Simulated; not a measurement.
# MnSnIr, a composed functional: a self-consistent calculation at fixed positions

Program: an electronic-structure code (development build), plane waves with its own PAW datasets. The cell is strained, with displaced atoms. It was generated, and needn't be a real material.

## Input

Lengths are in Å, energies in eV and positions fractional. Keys for the starting density, mixing and convergence are left out.

```yaml
crystal:
  lattice:
    - [-0.021749, 3.141647, 3.102637]
    - [3.109146, 0.016582, 3.064306]
    - [3.112938, 3.107108, 0.012789]
  atoms:
    - { symbol: Mn, position: [0.014829, 0.005728, 0.000443], spin: 4.5 }
    - { symbol: Sn, position: [0.25714, 0.239802, 0.260379], spin: 0.0 }
    - { symbol: Ir, position: [0.504892, 0.505384, 0.494614], spin: 1.0 }
kpoints:
  mp_grid: { grid: [3, 3, 3], shift: [0, 0, 0] }
magnetization:
  spin_polarized: true
scf:
  occupations: { method: fermi_dirac }
hamiltonian:
  pseudopotentials: { kind: paw }
  xc:
    exchange: pbe
    correlation: pbe
    exx: [{ coeff: 0.268, omega: 0.46 }, { coeff: 0.086 }]
basis:
  ecutwfc: 420
```

## Result

The hybrid ran on the mesh above. Its free energy and density were then corrected to a 5×5×5 mesh, by adding the change that a PBE run showed between the two meshes.

- Free energy: -21862.2338 eV per cell, -7287.4113 eV per atom (its zero depends on the PAW datasets)
- Valence electrons: 46
- k-points at the start of the run: 14
- Spin: collinear
- Total spin moment of the cell: about 4.4 μB

Electrons near each atom are the smooth valence density's integral over a sphere (radii in Å: Mn 1.40, Sn 1.40, Ir 1.40). The spheres may overlap, only waves up to 11 Å⁻¹ are summed, and the values aren't ionic charges. The spin moments are the program's own, from other spheres that don't overlap.

| Atom | Electrons | Spin moment, μB |
|---|---|---|
| Mn 1 | 14.02 | 4.27 |
| Sn 2 | 12.59 | -0.07 |
| Ir 3 | 15.96 | 0.16 |

Long-wave Fourier components of the smooth valence density, as the integral over the cell of the density times exp(-iG·r), in electrons:

| h k l | d, Å | Re | Im |
|---|---|---|---|
| 1 0 0 | 3.622 | -0.82 | -10.1 |
| 1 1 1 | 3.588 | 0.00 | 8.15 |
| 0 0 1 | 3.568 | -0.92 | -9.67 |
| 0 1 0 | 3.562 | 0.28 | -9.24 |
| 0 1 1 | 3.122 | 12.4 | -0.41 |
| 1 0 1 | 3.116 | 12.4 | -0.03 |
| 1 1 0 | 3.077 | 12.2 | -2.18 |
| 1 -1 0 | 2.212 | 20.9 | -1.09 |
| 2 1 1 | 2.208 | 20.6 | -2.79 |
| 1 0 -1 | 2.200 | 20.8 | -1.05 |
| 1 1 2 | 2.199 | 20.7 | -1.74 |
| 1 2 1 | 2.182 | 20.5 | -1.69 |
| 0 1 -1 | 2.171 | 20.4 | 0.03 |
| 2 0 1 | 1.890 | 2.69 | 3.50 |

This state isn't known to be the ground state. The atoms' spin moments are those before the correction to the finer mesh.
